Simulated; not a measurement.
# Ba2YO6Re, PBE: a self-consistent calculation at fixed positions

Program: an electronic-structure code (development build), plane waves with its own PAW datasets. The cell matches entry 1525765 of the Crystallography Open Database, at 0.991 times its volume per atom.

## Input

Lengths are in Å, energies in eV and positions fractional. Keys for the starting density, mixing and convergence are left out.

```yaml
crystal:
  lattice:
    - [0.0, 4.124161, 4.124161]
    - [4.124161, 0.0, 4.124161]
    - [4.124161, 4.124161, 0.0]
  atoms:
    - { symbol: Ba, position: [0.25, 0.25, 0.25] }
    - { symbol: Ba, position: [0.75, 0.75, 0.75] }
    - { symbol: "Y", position: [0.5, 0.5, 0.5] }
    - { symbol: O, position: [0.75, 0.25, 0.25] }
    - { symbol: O, position: [0.25, 0.75, 0.25] }
    - { symbol: O, position: [0.25, 0.75, 0.75] }
    - { symbol: O, position: [0.75, 0.25, 0.75] }
    - { symbol: O, position: [0.25, 0.25, 0.75] }
    - { symbol: O, position: [0.75, 0.75, 0.25] }
    - { symbol: Re, position: [0.0, 0.0, 0.0] }
kpoints:
  mp_grid: { grid: [4, 4, 4], shift: [0.0, 0.0, 0.0] }
magnetization:
  spin_polarized: false
scf:
  occupations: { method: gaussian, width: 0.0745 }
  lower_state_search: "off"
hamiltonian:
  pseudopotentials: { kind: paw }
  xc: pbe
total_charge: -1
basis:
  ecutwfc: 420
```

## Result

- Free energy: -30017.1057 eV per cell, -3001.7106 eV per atom (its zero depends on the PAW datasets)
- Energy extrapolated to zero smearing: -30017.0865 eV per cell
- Valence electrons: 83
- k-points at the start of the run: 8
- Spin: not polarised

Electrons near each atom are the smooth valence density's integral over a sphere (radii in Å: Ba 1.40, Y 1.40, O 0.95, Re 1.40). The spheres may overlap, only waves up to 11 Å⁻¹ are summed, and the values aren't ionic charges.

| Atom | Electrons |
|---|---|
| Ba 1 | 7.44 |
| Ba 2 | 7.44 |
| Y 3 | 9.99 |
| O 4 | 5.75 |
| O 5 | 5.75 |
| O 6 | 5.75 |
| O 7 | 5.75 |
| O 8 | 5.75 |
| O 9 | 5.75 |
| Re 10 | 13.98 |

Long-wave Fourier components of the smooth valence density, as its integral over the cell times exp(-iG·r), in electrons:

| h k l | d, Å | Re | Im |
|---|---|---|---|
| 0 0 1 | 4.762 | 3.49 | 0.00 |
| 0 1 0 | 4.762 | 3.49 | 0.00 |
| 1 0 0 | 4.762 | 3.49 | 0.00 |
| 1 1 1 | 4.762 | 3.49 | 0.00 |
| 0 1 1 | 4.124 | 17.4 | 0.00 |
| 1 0 1 | 4.124 | 17.4 | 0.00 |
| 1 1 0 | 4.124 | 17.4 | 0.00 |
| 0 1 -1 | 2.916 | 10.7 | 0.00 |
| 1 0 -1 | 2.916 | 10.7 | 0.00 |
| 1 1 2 | 2.916 | 10.7 | 0.00 |
| 1 2 1 | 2.916 | 10.7 | 0.00 |
| 1 -1 0 | 2.916 | 10.7 | 0.00 |
| 2 1 1 | 2.916 | 10.7 | 0.00 |
| 0 1 2 | 2.487 | 2.29 | 0.00 |

This state isn't known to be the ground state.
